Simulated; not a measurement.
# Na5SeCoO2, a composed functional: a self-consistent calculation at fixed positions

Program: an electronic-structure code (development build), plane waves with its own PAW datasets. The cell is a known structure type with other elements put in, at an estimated volume. It was generated, and needn't be a real material.

## Input

Lengths are in Å, energies in eV and positions fractional. Keys for the starting density, mixing and convergence are left out.

```yaml
crystal:
  lattice:
    - [4.698283, 0.0, 0.0]
    - [0.0, 4.698283, 0.0]
    - [0.0, 0.0, 8.231729]
  atoms:
    - { symbol: Na, position: [0.0, 0.0, 0.5] }
    - { symbol: Se, position: [0.5, 0.5, 0.5] }
    - { symbol: Na, position: [0.0, 0.5, 0.2558] }
    - { symbol: Na, position: [0.5, 0.0, 0.2558] }
    - { symbol: Na, position: [0.0, 0.5, 0.7442] }
    - { symbol: Na, position: [0.5, 0.0, 0.7442] }
    - { symbol: Co, position: [0.0, 0.0, 0.0] }
    - { symbol: O, position: [0.0, 0.0, 0.2187] }
    - { symbol: O, position: [0.0, 0.0, 0.7813] }
kpoints:
  mp_grid: { grid: [2, 2, 1], shift: [0, 0, 0] }
magnetization:
  spin_polarized: false
scf:
  occupations: { method: fermi_dirac }
hamiltonian:
  pseudopotentials: { kind: paw }
  xc: { exchange: pbesol, correlation: pbesol, exx: { coeff: 0.349 } }
basis:
  ecutwfc: 420
```

## Result

The hybrid ran on the mesh above. Its free energy and density were then corrected to a 4×4×3 mesh, by adding the change that a PBEsol run showed between the two meshes.

- Free energy: -19079.6688 eV per cell, -2119.9632 eV per atom (its zero depends on the PAW datasets)
- Valence electrons: 90
- k-points at the start of the run: 3
- Spin: not polarised

Electrons near each atom are the smooth valence density's integral over a sphere (radii in Å: Na 1.40, Se 1.40, Co 1.39, O 0.95). The spheres may overlap, only waves up to 11 Å⁻¹ are summed, and the values aren't ionic charges.

| Atom | Electrons |
|---|---|
| Na 1 | 8.34 |
| Se 2 | 15.00 |
| Na 3 | 8.33 |
| Na 4 | 8.33 |
| Na 5 | 8.33 |
| Na 6 | 8.33 |
| Co 7 | 17.15 |
| O 8 | 5.67 |
| O 9 | 5.67 |

Long-wave Fourier components of the smooth valence density, as its integral over the cell times exp(-iG·r), in electrons:

| h k l | d, Å | Re | Im |
|---|---|---|---|
| 0 0 1 | 8.232 | -6.41 | 0.00 |
| 0 1 0 | 4.698 | 20.0 | 0.00 |
| 1 0 0 | 4.698 | 20.0 | 0.00 |
| 0 0 2 | 4.116 | -4.68 | 0.00 |
| 0 1 1 | 4.080 | 22.0 | 0.00 |
| 0 1 -1 | 4.080 | 22.0 | 0.00 |
| 1 0 1 | 4.080 | 22.0 | 0.00 |
| 1 0 -1 | 4.080 | 22.0 | 0.00 |
| 1 1 0 | 3.322 | 13.7 | 0.00 |
| 1 -1 0 | 3.322 | 13.7 | 0.00 |
| 0 1 2 | 3.096 | -0.30 | 0.00 |
| 0 1 -2 | 3.096 | -0.30 | 0.00 |
| 1 0 2 | 3.096 | -0.30 | 0.00 |
| 1 0 -2 | 3.096 | -0.30 | 0.00 |

A later search on this cell and these settings reached a state 301 meV per atom lower, so the state above isn't the ground state.
